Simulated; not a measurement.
# S4Fe2K2, PBE with spin-orbit coupling: a self-consistent calculation at fixed positions

Program: an electronic-structure code (development build), plane waves with its own PAW datasets. The cell is strained, with displaced atoms. It was generated, and needn't be a real material.

## Input

Lengths are in Å, energies in eV and positions fractional. Keys for the starting density, mixing and convergence are left out.

```yaml
crystal:
  lattice:
    - [3.491938, 5.695564, 0.000162]
    - [3.532136, -5.720688, 0.063676]
    - [2.013715, 0.020727, -5.036303]
  atoms:
    - { symbol: S, position: [0.321618, 0.082015, 0.895392] }
    - { symbol: S, position: [0.92102, 0.700268, 0.583576] }
    - { symbol: S, position: [0.672255, 0.898206, 0.108175] }
    - { symbol: S, position: [0.081991, 0.29573, 0.391742] }
    - { symbol: Fe, position: [0.998871, 0.012341, 0.741113], spin: 4, spin_axis: [0.37126, 0.00382, -0.92852] }
    - { symbol: Fe, position: [0.02364, 0.981834, 0.254461], spin: 4, spin_axis: [0.37126, 0.00382, -0.92852] }
    - { symbol: K, position: [0.369248, 0.653215, 0.724051] }
    - { symbol: K, position: [0.66142, 0.377691, 0.264151] }
kpoints:
  mp_grid: { grid: [3, 3, 4], shift: [0.5, 0.0, 0.5] }
magnetization:
  noncollinear: true
  spin_orbit: true
scf:
  occupations: { method: fermi_dirac }
hamiltonian:
  pseudopotentials: { kind: paw_fr }
  xc: pbe
basis:
  ecutwfc: 420
```

## Result

- Free energy: -15651.6062 eV per cell, -1956.4508 eV per atom (its zero depends on the PAW datasets)
- Energy extrapolated to zero smearing: -15651.5976 eV per cell
- Valence electrons: 74
- k-points at the start of the run: 36
- Spin: spinor wavefunctions
- Total spin moment of the cell: about (0.0, 0.0, 0.0) μB

Electrons near each atom are the smooth valence density's integral over a sphere (radii in Å: S 1.32, Fe 1.40, K 1.40). The spheres may overlap, only waves up to 11 Å⁻¹ are summed, and the values aren't ionic charges. The spin moments are the program's own, under a smooth weight round each atom that overlaps its neighbours', so an atom can show some of a neighbour's spin and they needn't add up to the total.

| Atom | Electrons | Spin moment (x, y, z), μB |
|---|---|---|
| S 1 | 5.32 | 0.02, 0.00, -0.03 |
| S 2 | 5.46 | 0.06, 0.01, -0.07 |
| S 3 | 5.24 | -0.02, 0.00, 0.02 |
| S 4 | 5.38 | -0.01, 0.00, 0.02 |
| Fe 5 | 15.69 | -1.98, -0.23, 2.04 |
| Fe 6 | 15.89 | 1.92, 0.23, -1.99 |
| K 7 | 7.82 | 0.00, 0.00, 0.00 |
| K 8 | 7.82 | 0.00, 0.00, 0.00 |

Long-wave Fourier components of the smooth valence density, as its integral over the cell times exp(-iG·r), in electrons:

| h k l | d, Å | Re | Im |
|---|---|---|---|
| 1 -1 0 | 5.708 | 28.0 | -2.55 |
| 0 1 0 | 5.705 | 24.3 | 1.93 |
| 1 0 0 | 5.652 | 23.6 | -1.30 |
| 0 0 1 | 5.054 | -3.24 | -0.77 |
| 1 0 1 | 4.558 | 1.43 | -1.05 |
| 0 1 1 | 4.549 | -1.47 | 0.80 |
| 1 -1 1 | 3.805 | -8.84 | -0.16 |
| 1 -1 -1 | 3.763 | 6.18 | -0.11 |
| 1 1 1 | 3.359 | -3.56 | 0.25 |
| 0 1 -1 | 3.307 | 12.5 | -1.42 |
| 1 -2 0 | 3.305 | 30.0 | -1.73 |
| 1 0 -1 | 3.283 | -15.1 | 1.03 |
| 2 -1 0 | 3.275 | 30.6 | -4.62 |
| 1 1 0 | 3.273 | 24.8 | -3.77 |

This state isn't known to be the ground state.
